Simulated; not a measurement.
# Rb2PtCrF6, PBE +U: a self-consistent calculation at fixed positions

Program: an electronic-structure code (development build), plane waves with its own PAW datasets. The cell is a known structure type with other elements put in, at an estimated volume. It was generated, and needn't be a real material.

## Input

Lengths are in Å, energies in eV and positions fractional. Keys for the starting density, mixing and convergence are left out.

```yaml
crystal:
  lattice:
    - [0.0, 4.226534, 4.226534]
    - [4.226534, 0.0, 4.226534]
    - [4.226534, 4.226534, 0.0]
  atoms:
    - { symbol: Rb, position: [0.25, 0.25, 0.25] }
    - { symbol: Rb, position: [0.75, 0.75, 0.75] }
    - { symbol: Pt, position: [0.5, 0.5, 0.5] }
    - { symbol: Cr, position: [0.0, 0.0, 0.0] }
    - { symbol: F, position: [0.77, 0.23, 0.23] }
    - { symbol: F, position: [0.23, 0.77, 0.23] }
    - { symbol: F, position: [0.23, 0.77, 0.77] }
    - { symbol: F, position: [0.77, 0.23, 0.77] }
    - { symbol: F, position: [0.23, 0.23, 0.77] }
    - { symbol: F, position: [0.77, 0.77, 0.23] }
kpoints:
  mp_grid: { grid: [4, 4, 4], shift: [0.0, 0.0, 0.0] }
magnetization:
  spin_polarized: true
scf:
  occupations: { method: fermi_dirac }
hamiltonian:
  pseudopotentials: { kind: paw }
  xc: pbe
  hubbard:
    projectors: all-electron-ortho-atomic
    sites: [{ species: Cr, l: d, u_eff: 1.71 }]
    double_counting: amf
basis:
  ecutwfc: 420
```

## Result

- Free energy: -27290.1084 eV per cell, -2729.0108 eV per atom (its zero depends on the PAW datasets)
- Energy extrapolated to zero smearing: -27290.0556 eV per cell
- Valence electrons: 92
- k-points at the start of the run: 8
- Spin: collinear
- Total spin moment of the cell: about 4.0 μB

Electrons near each atom are the smooth valence density's integral over a sphere (radii in Å: Rb 1.40, Pt 1.40, Cr 1.40, F 0.96). The spheres may overlap, only waves up to 11 Å⁻¹ are summed, and the values aren't ionic charges. The spin moments are the program's own, from other spheres that don't overlap.

| Atom | Electrons | Spin moment, μB |
|---|---|---|
| Rb 1 | 7.47 | 0.00 |
| Rb 2 | 7.47 | 0.00 |
| Pt 3 | 16.68 | 0.70 |
| Cr 4 | 14.07 | 2.34 |
| F 5 | 6.72 | 0.05 |
| F 6 | 6.72 | 0.05 |
| F 7 | 6.72 | 0.05 |
| F 8 | 6.72 | 0.05 |
| F 9 | 6.72 | 0.05 |
| F 10 | 6.72 | 0.05 |

Eigenvalues of the Hubbard occupation matrices (spin up; spin down):

- Cr 4 3d: 0.27 0.27 0.98 0.98 0.98; 0.10 0.10 0.10 0.24 0.24

Long-wave Fourier components of the smooth valence density, as its integral over the cell times exp(-iG·r), in electrons:

| h k l | d, Å | Re | Im |
|---|---|---|---|
| 0 0 1 | 4.880 | 1.78 | 0.00 |
| 0 1 0 | 4.880 | 1.78 | 0.00 |
| 1 0 0 | 4.880 | 1.78 | 0.00 |
| 1 1 1 | 4.880 | 1.78 | 0.00 |
| 0 1 1 | 4.226 | 25.9 | 0.00 |
| 1 0 1 | 4.226 | 25.9 | 0.00 |
| 1 1 0 | 4.226 | 25.9 | 0.00 |
| 0 1 -1 | 2.989 | 18.1 | 0.00 |
| 1 0 -1 | 2.989 | 18.1 | 0.00 |
| 1 1 2 | 2.989 | 18.1 | 0.00 |
| 1 -1 0 | 2.989 | 18.1 | 0.00 |
| 1 2 1 | 2.989 | 18.1 | 0.00 |
| 2 1 1 | 2.989 | 18.1 | 0.00 |
| 0 1 2 | 2.549 | -2.13 | 0.00 |

This state isn't known to be the ground state.
